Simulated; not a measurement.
# BiTiO3, B3LYP: a self-consistent calculation at fixed positions

Program: an electronic-structure code (development build), plane waves with its own PAW datasets. The cell is a known structure type with other elements put in, at an estimated volume. It was generated, and needn't be a real material.

## Input

Lengths are in Å, energies in eV and positions fractional. Keys for the starting density, mixing and convergence are left out.

```yaml
crystal:
  lattice:
    - [3.956723, 0.0, 0.0]
    - [0.0, 3.956723, 0.0]
    - [0.0, 0.0, 4.22869]
  atoms:
    - { symbol: Bi, position: [0.0, 0.0, 0.0], spin: 0.0 }
    - { symbol: Ti, position: [0.5, 0.5, 0.541], spin: 1.0 }
    - { symbol: O, position: [0.5, 0.5, 0.1148], spin: 0.0 }
    - { symbol: O, position: [0.5, 0.0, 0.6208], spin: 0.0 }
    - { symbol: O, position: [0.0, 0.5, 0.6208], spin: 0.0 }
kpoints:
  mp_grid: { grid: [5, 5, 4], shift: [0, 0, 0] }
magnetization:
  spin_polarized: true
scf:
  occupations: { method: fermi_dirac, width: 0.0343 }
hamiltonian:
  pseudopotentials: { kind: paw }
  xc: b3lyp
basis:
  ecutwfc: 420
```

## Result

- Free energy: -16627.4114 eV per cell, -3325.4823 eV per atom (its zero depends on the PAW datasets)
- Energy extrapolated to zero smearing: -16627.4105 eV per cell
- Valence electrons: 45
- k-points at the start of the run: 18
- Spin: collinear
- Total spin moment of the cell: about 0.8 μB

Electrons near each atom are the smooth valence density's integral over a sphere (radii in Å: Bi 1.40, Ti 1.40, O 0.95). The spheres may overlap, only waves up to 11 Å⁻¹ are summed, and the values aren't ionic charges. The spin moments are the program's own, from other spheres that don't overlap.

| Atom | Electrons | Spin moment, μB |
|---|---|---|
| Bi 1 | 12.44 | 0.08 |
| Ti 2 | 11.81 | 0.38 |
| O 3 | 5.72 | -0.01 |
| O 4 | 5.72 | -0.01 |
| O 5 | 5.72 | -0.01 |

Long-wave Fourier components of the smooth valence density, as its integral over the cell times exp(-iG·r), in electrons:

| h k l | d, Å | Re | Im |
|---|---|---|---|
| 0 0 1 | 4.229 | -2.07 | 6.03 |
| 0 1 0 | 3.957 | -3.88 | 0.00 |
| 1 0 0 | 3.957 | -3.88 | 0.00 |
| 0 1 1 | 2.889 | 10.9 | 1.16 |
| 0 1 -1 | 2.889 | 10.9 | -1.16 |
| 1 0 1 | 2.889 | 10.9 | 1.16 |
| 1 0 -1 | 2.889 | 10.9 | -1.16 |
| 1 1 0 | 2.798 | 9.72 | 0.00 |
| 1 -1 0 | 2.798 | 9.72 | 0.00 |
| 1 1 1 | 2.333 | 8.28 | -6.10 |
| 1 1 -1 | 2.333 | 8.28 | 6.10 |
| 1 -1 1 | 2.333 | 8.28 | -6.10 |
| 1 -1 -1 | 2.333 | 8.28 | 6.10 |
| 0 0 2 | 2.114 | 10.2 | -12.4 |

This state isn't known to be the ground state. A hybrid can settle in a wrong state on a partly filled d or f shell, so these values are doubtful.
